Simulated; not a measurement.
# HfCo5, PBE0: a self-consistent calculation at fixed positions

Program: an electronic-structure code (development build), plane waves with its own PAW datasets. The cell is a known structure type with other elements put in, then strained and with its atoms displaced. It was generated, and needn't be a real material.

## Input

Lengths are in Å, energies in eV and positions fractional. Keys for the starting density, mixing and convergence are left out.

```yaml
crystal:
  lattice:
    - [4.858745, -0.038368, -0.045924]
    - [-2.462601, 4.044996, 0.002199]
    - [-0.036394, -0.019, 3.813703]
  atoms:
    - { symbol: Hf, position: [0.005372, 0.99335, 0.980004] }
    - { symbol: Co, position: [0.352781, 0.661013, 0.991359] }
    - { symbol: Co, position: [0.652983, 0.314355, 0.013745] }
    - { symbol: Co, position: [0.494984, 0.986569, 0.495537] }
    - { symbol: Co, position: [0.503762, 0.504242, 0.488935] }
    - { symbol: Co, position: [0.000701, 0.507938, 0.498337] }
kpoints:
  mp_grid: { grid: [3, 3, 3], shift: [0, 0, 0] }
magnetization:
  spin_polarized: false
scf:
  occupations: { method: cold, width: 0.0692 }
hamiltonian:
  pseudopotentials: { kind: paw }
  xc: pbe0
basis:
  ecutwfc: 420
```

## Result

The hybrid ran on the mesh above. Its free energy and density were then corrected to a 4×5×5 mesh, by adding the change that a PBE run showed between the two meshes.

- Free energy: -41336.0170 eV per cell, -6889.3362 eV per atom (its zero depends on the PAW datasets)
- Valence electrons: 111
- k-points at the start of the run: 14
- Spin: not polarised

Electrons near each atom are the smooth valence density's integral over a sphere (radii in Å: Hf 1.40, Co 1.39). The spheres may overlap, only waves up to 11 Å⁻¹ are summed, and the values aren't ionic charges.

| Atom | Electrons |
|---|---|
| Hf 1 | 23.81 |
| Co 2 | 17.28 |
| Co 3 | 17.23 |
| Co 4 | 17.30 |
| Co 5 | 17.20 |
| Co 6 | 17.15 |

Long-wave Fourier components of the smooth valence density, as its integral over the cell times exp(-iG·r), in electrons:

| h k l | d, Å | Re | Im |
|---|---|---|---|
| 1 -1 0 | 4.189 | -6.67 | -0.19 |
| 1 0 0 | 4.130 | -10.8 | -0.56 |
| 0 1 0 | 4.025 | -7.26 | 2.13 |
| 0 0 1 | 3.813 | 5.67 | 0.53 |
| 1 -1 -1 | 2.836 | 19.2 | -2.33 |
| 1 0 -1 | 2.832 | 12.8 | -3.54 |
| 1 -1 1 | 2.804 | 16.4 | 1.70 |
| 0 1 -1 | 2.783 | 18.8 | -4.87 |
| 1 0 1 | 2.772 | 15.5 | 3.15 |
| 0 1 1 | 2.754 | 15.5 | 0.62 |
| 2 -1 0 | 2.429 | 25.2 | -4.56 |
| 1 -2 0 | 2.365 | 24.8 | -3.22 |
| 1 1 0 | 2.333 | 24.6 | 0.17 |
| 2 -2 0 | 2.095 | 30.5 | 0.29 |

This state isn't known to be the ground state.
